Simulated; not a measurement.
# Ni2O8Mn4, PBE +U: a self-consistent calculation at fixed positions

Program: an electronic-structure code (development build), plane waves with its own PAW datasets. The cell is a known structure type with other elements put in, at an estimated volume. It was generated, and needn't be a real material.

## Input

Lengths are in Å, energies in eV and positions fractional. Keys for the starting density, mixing and convergence are left out.

```yaml
crystal:
  lattice:
    - [0.0, 5.76076512, 0.0]
    - [5.76076512, 0.0, 0.0]
    - [2.88038207, 2.88038207, -4.25056417]
  atoms:
    - { symbol: Ni, position: [0.0, 0.0, 0.0], spin: 2.0 }
    - { symbol: Ni, position: [0.75, 0.25, 0.5], spin: -2.0 }
    - { symbol: O, position: [0.631, 0.392, 0.216] }
    - { symbol: O, position: [0.142, 0.403, 0.716] }
    - { symbol: O, position: [0.153, 0.392, 0.216] }
    - { symbol: O, position: [0.142, 0.881, 0.716] }
    - { symbol: O, position: [0.119, 0.858, 0.284] }
    - { symbol: O, position: [0.608, 0.369, 0.784] }
    - { symbol: O, position: [0.597, 0.858, 0.284] }
    - { symbol: O, position: [0.608, 0.847, 0.784] }
    - { symbol: Mn, position: [0.875, 0.625, 0.75], spin: 4.5 }
    - { symbol: Mn, position: [0.375, 0.625, 0.25], spin: -4.5 }
    - { symbol: Mn, position: [0.375, 0.625, 0.75], spin: 4.5 }
    - { symbol: Mn, position: [0.375, 0.125, 0.25], spin: -4.5 }
kpoints:
  mp_grid: { grid: [4, 4, 4], shift: [0.0, 0.0, 0.0] }
magnetization:
  spin_polarized: true
scf:
  occupations: { method: fermi_dirac, width: 0.0621 }
hamiltonian:
  pseudopotentials: { kind: paw }
  xc: pbe
  hubbard:
    projectors: all-electron-ortho-atomic
    sites:
      - { species: Mn, l: d, u: 7.21, j: 0.78 }
      - { species: Ni, l: d, u: 6.86, j: 0.5 }
basis:
  ecutwfc: 420
```

## Result

- Free energy: -31798.5571 eV per cell, -2271.3255 eV per atom (its zero depends on the PAW datasets)
- Energy extrapolated to zero smearing: -31798.5507 eV per cell
- Valence electrons: 144
- k-points at the start of the run: 36 (the crystal's symmetry wasn't imposed)
- Spin: collinear
- Total spin moment of the cell: about 0.0 μB

Electrons near each atom are the smooth valence density's integral over a sphere (radii in Å: Ni 1.38, O 0.95, Mn 1.40). The spheres may overlap, only waves up to 11 Å⁻¹ are summed, and the values aren't ionic charges. The spin moments are the program's own, from other spheres that don't overlap.

| Atom | Electrons | Spin moment, μB |
|---|---|---|
| Ni 1 | 17.84 | 1.67 |
| Ni 2 | 17.84 | -1.67 |
| O 3 | 5.79 | -0.09 |
| O 4 | 5.79 | 0.10 |
| O 5 | 5.80 | -0.11 |
| O 6 | 5.79 | 0.10 |
| O 7 | 5.79 | -0.04 |
| O 8 | 5.79 | 0.05 |
| O 9 | 5.80 | -0.07 |
| O 10 | 5.79 | 0.05 |
| Mn 11 | 15.09 | 3.50 |
| Mn 12 | 15.09 | -3.48 |
| Mn 13 | 15.08 | 3.46 |
| Mn 14 | 15.09 | -3.48 |

Long-wave Fourier components of the smooth valence density, as its integral over the cell times exp(-iG·r), in electrons:

| h k l | d, Å | Re | Im |
|---|---|---|---|
| 0 1 0 | 4.769 | -4.69 | 4.69 |
| 1 0 0 | 4.769 | -4.68 | -4.72 |
| 0 1 1 | 4.769 | -4.69 | -4.69 |
| 1 0 1 | 4.769 | -4.72 | 4.68 |
| 1 1 0 | 2.941 | 27.0 | -0.04 |
| 1 -1 1 | 2.941 | 27.1 | -0.04 |
| 1 -1 -1 | 2.941 | 27.0 | -0.04 |
| 1 1 2 | 2.941 | 27.1 | -0.04 |
| 0 2 1 | 2.880 | 26.4 | 0.00 |
| 2 0 1 | 2.880 | 26.4 | -0.07 |
| 0 1 -1 | 2.543 | 22.5 | 22.6 |
| 1 0 -1 | 2.543 | 22.5 | -22.6 |
| 0 1 2 | 2.543 | 22.5 | -22.6 |
| 1 0 2 | 2.543 | 22.6 | 22.5 |

A later search on this cell and these settings reached a state 11 meV per atom lower, so the state above isn't the ground state.
